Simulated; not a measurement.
# Se4Cu2F10, a composed functional: a self-consistent calculation at fixed positions

Program: an electronic-structure code (development build), plane waves with its own PAW datasets. The cell is a known structure type with other elements put in, at an estimated volume. It was generated, and needn't be a real material.

## Input

Lengths are in Å, energies in eV and positions fractional. Keys for the starting density, mixing and convergence are left out.

```yaml
crystal:
  lattice:
    - [0.0, 5.054693, 0.0]
    - [6.428467, -2.527347, 0.0]
    - [3.10103, 0.0, -7.693495]
  atoms:
    - { symbol: Se, position: [0.2044, 0.2798, 0.17017] }
    - { symbol: Se, position: [0.9246, 0.7202, 0.32983] }
    - { symbol: Se, position: [0.7956, 0.7202, 0.82983] }
    - { symbol: Se, position: [0.0754, 0.2798, 0.67017] }
    - { symbol: Cu, position: [0.5, 0.0, 0.5] }
    - { symbol: Cu, position: [0.5, 0.0, 0.0] }
    - { symbol: F, position: [0.882, 0.0, 0.25] }
    - { symbol: F, position: [0.118, 0.0, 0.75] }
    - { symbol: F, position: [0.4009, 0.2512, 0.3407] }
    - { symbol: F, position: [0.1497, 0.7488, 0.1593] }
    - { symbol: F, position: [0.5991, 0.7488, 0.6593] }
    - { symbol: F, position: [0.8503, 0.2512, 0.8407] }
    - { symbol: F, position: [0.3987, 0.2524, 0.0126] }
    - { symbol: F, position: [0.1463, 0.7476, 0.4874] }
    - { symbol: F, position: [0.6013, 0.7476, 0.9874] }
    - { symbol: F, position: [0.8537, 0.2524, 0.5126] }
kpoints:
  mp_grid: { grid: [4, 3, 3], shift: [0.0, 0.0, 0.5] }
magnetization:
  spin_polarized: false
scf:
  occupations: { method: fermi_dirac }
  lower_state_search: "off"
hamiltonian:
  pseudopotentials: { kind: paw }
  xc:
    exchange: { pbe: { weight: 1.0, kappa: 0.991, mu: 0.104 } }
    correlation: pbe
basis:
  ecutwfc: 420
```

## Result

- Free energy: -42724.9021 eV per cell, -2670.3064 eV per atom (its zero depends on the PAW datasets)
- Energy extrapolated to zero smearing: -42724.7507 eV per cell
- Valence electrons: 172
- k-points at the start of the run: 19
- Spin: not polarised

Electrons near each atom are the smooth valence density's integral over a sphere (radii in Å: Se 1.40, Cu 1.40, F 0.96). The spheres may overlap, only waves up to 11 Å⁻¹ are summed, and the values aren't ionic charges.

| Atom | Electrons |
|---|---|
| Se 1 | 16.13 |
| Se 2 | 16.13 |
| Se 3 | 16.13 |
| Se 4 | 16.13 |
| Cu 5 | 18.58 |
| Cu 6 | 18.58 |
| F 7 | 6.74 |
| F 8 | 6.74 |
| F 9 | 6.76 |
| F 10 | 6.76 |
| F 11 | 6.76 |
| F 12 | 6.76 |
| F 13 | 6.75 |
| F 14 | 6.75 |
| F 15 | 6.75 |
| F 16 | 6.75 |

Long-wave Fourier components of the smooth valence density, as its integral over the cell times exp(-iG·r), in electrons:

| h k l | d, Å | Re | Im |
|---|---|---|---|
| 0 1 0 | 5.962 | 36.8 | 0.00 |
| 1 -1 0 | 4.654 | 1.18 | 0.00 |
| 1 0 0 | 4.654 | 1.18 | 0.00 |
| 1 0 1 | 4.267 | -33.9 | 0.00 |
| 1 -1 -1 | 4.267 | 33.9 | 0.00 |
| 0 1 2 | 3.981 | 1.77 | 0.00 |
| 0 0 2 | 3.847 | 7.31 | 0.00 |
| 1 -1 1 | 3.747 | -2.96 | 0.00 |
| 1 0 -1 | 3.747 | 2.96 | 0.00 |
| 1 1 1 | 3.247 | 24.5 | 0.00 |
| 1 -2 -1 | 3.247 | -24.5 | 0.00 |
| 1 0 2 | 3.203 | -82.1 | 0.00 |
| 1 -1 -2 | 3.203 | -82.1 | 0.00 |
| 1 1 0 | 3.124 | -52.1 | 0.00 |

This state isn't known to be the ground state.
